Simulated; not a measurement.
# Cs2CdBr4, PBE: a self-consistent calculation at fixed positions

Program: an electronic-structure code (development build), plane waves with its own PAW datasets. The cell is a known structure type with other elements put in, at an estimated volume. It was generated, and needn't be a real material.

## Input

Lengths are in Å, energies in eV and positions fractional. Keys for the starting density, mixing and convergence are left out.

```yaml
crystal:
  lattice:
    - [0.0, 5.397875, 0.0]
    - [5.397875, 0.0, 0.0]
    - [2.698938, 2.698938, -8.66123]
  atoms:
    - { symbol: Cs, position: [0.357, 0.357, 0.286] }
    - { symbol: Cs, position: [0.643, 0.643, 0.714] }
    - { symbol: Cd, position: [0.0, 0.0, 0.0] }
    - { symbol: Br, position: [0.149, 0.149, 0.702] }
    - { symbol: Br, position: [0.851, 0.851, 0.298] }
    - { symbol: Br, position: [0.5, 0.0, 0.0] }
    - { symbol: Br, position: [0.0, 0.5, 0.0] }
kpoints:
  mp_grid: { grid: [4, 4, 2], shift: [0.5, 0.5, 0.0] }
magnetization:
  spin_polarized: false
scf:
  occupations: { method: fermi_dirac }
  lower_state_search: "off"
hamiltonian:
  pseudopotentials: { kind: paw }
  xc: pbe
basis:
  ecutwfc: 420
```

## Result

- Free energy: -30738.3107 eV per cell, -4391.1872 eV per atom (its zero depends on the PAW datasets)
- Energy extrapolated to zero smearing: -30738.3107 eV per cell
- Valence electrons: 66
- k-points at the start of the run: 12
- Spin: not polarised

Electrons near each atom are the smooth valence density's integral over a sphere (radii in Å: Cs 1.40, Cd 1.40, Br 1.40). The spheres may overlap, only waves up to 11 Å⁻¹ are summed, and the values aren't ionic charges.

| Atom | Electrons |
|---|---|
| Cs 1 | 6.69 |
| Cs 2 | 6.69 |
| Cd 3 | 18.76 |
| Br 4 | 6.13 |
| Br 5 | 6.13 |
| Br 6 | 6.16 |
| Br 7 | 6.16 |

Long-wave Fourier components of the smooth valence density, as the integral over the cell of the density times exp(-iG·r), in electrons:

| h k l | d, Å | Re | Im |
|---|---|---|---|
| 0 0 1 | 8.661 | 24.4 | 0.00 |
| 0 1 0 | 5.154 | 16.0 | 0.00 |
| 0 1 1 | 5.154 | 16.0 | 0.00 |
| 1 0 0 | 5.154 | 16.0 | 0.00 |
| 1 0 1 | 5.154 | 16.0 | 0.00 |
| 0 0 2 | 4.331 | 8.45 | 0.00 |
| 0 1 2 | 3.943 | 15.7 | 0.00 |
| 1 0 2 | 3.943 | 15.7 | 0.00 |
| 0 1 -1 | 3.943 | 15.7 | 0.00 |
| 1 0 -1 | 3.943 | 15.7 | 0.00 |
| 1 -1 0 | 3.817 | 24.1 | 0.00 |
| 1 1 1 | 3.817 | 24.1 | 0.00 |
| 1 1 0 | 3.493 | 3.28 | 0.00 |
| 1 1 2 | 3.493 | 3.28 | 0.00 |

This state isn't known to be the ground state.
